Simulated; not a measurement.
# CuO2Ca2Br2, a composed functional: a self-consistent calculation at fixed positions

Program: an electronic-structure code (development build), plane waves with its own PAW datasets. The cell is strained, with displaced atoms. It was generated, and needn't be a real material.

## Input

Lengths are in Å, energies in eV and positions fractional. Keys for the starting density, mixing and convergence are left out.

```yaml
crystal:
  lattice:
    - [0.020517, 3.779214, 0.001183]
    - [3.772053, 0.020517, 0.008865]
    - [1.876536, 1.89723, -8.437819]
  atoms:
    - { symbol: Cu, position: [0.020043, 0.973942, 0.005326] }
    - { symbol: O, position: [0.502064, 0.005556, 0.998628] }
    - { symbol: O, position: [0.984673, 0.493369, 0.995358] }
    - { symbol: Ca, position: [0.420189, 0.423857, 0.170099] }
    - { symbol: Ca, position: [0.601206, 0.607306, 0.799859] }
    - { symbol: Br, position: [0.192423, 0.167653, 0.673788] }
    - { symbol: Br, position: [0.839127, 0.836895, 0.336971] }
kpoints:
  mp_grid: { grid: [5, 5, 2], shift: [0.0, 0.0, 0.0] }
magnetization:
  spin_polarized: false
scf:
  occupations: { method: methfessel_paxton, width: 0.0168 }
  lower_state_search: "off"
hamiltonian:
  pseudopotentials: { kind: paw }
  xc: { exchange: pbe, correlation: lyp }
basis:
  ecutwfc: 420
```

## Result

- Free energy: -16971.6732 eV per cell, -2424.5247 eV per atom (its zero depends on the PAW datasets)
- Energy extrapolated to zero smearing: -16971.6731 eV per cell
- Valence electrons: 65
- k-points at the start of the run: 26
- Spin: not polarised

Electrons near each atom are the smooth valence density's integral over a sphere (radii in Å: Cu 1.40, O 0.95, Ca 1.40, Br 1.40). The spheres may overlap, only waves up to 11 Å⁻¹ are summed, and the values aren't ionic charges.

| Atom | Electrons |
|---|---|
| Cu 1 | 19.67 |
| O 2 | 5.76 |
| O 3 | 5.75 |
| Ca 4 | 8.61 |
| Ca 5 | 8.55 |
| Br 6 | 6.23 |
| Br 7 | 6.18 |

Long-wave Fourier components of the smooth valence density, as its integral over the cell times exp(-iG·r), in electrons:

| h k l | d, Å | Re | Im |
|---|---|---|---|
| 0 0 1 | 8.443 | 30.9 | 0.46 |
| 0 0 2 | 4.221 | 12.7 | -2.16 |
| 1 0 0 | 3.688 | 8.01 | -1.04 |
| 1 0 1 | 3.687 | 9.01 | -2.72 |
| 0 1 0 | 3.685 | 8.55 | 3.18 |
| 0 1 1 | 3.678 | 8.62 | 1.40 |
| 0 1 -1 | 3.140 | 10.0 | 2.14 |
| 1 0 -1 | 3.138 | 10.2 | -0.82 |
| 1 0 2 | 3.137 | 10.3 | -0.80 |
| 0 1 2 | 3.127 | 10.4 | 1.58 |
| 0 0 3 | 2.814 | 17.9 | -4.28 |
| 1 1 1 | 2.684 | 20.1 | -1.87 |
| 1 -1 0 | 2.655 | 19.3 | -4.32 |
| 1 1 0 | 2.561 | 7.19 | -0.28 |

This state isn't known to be the ground state.
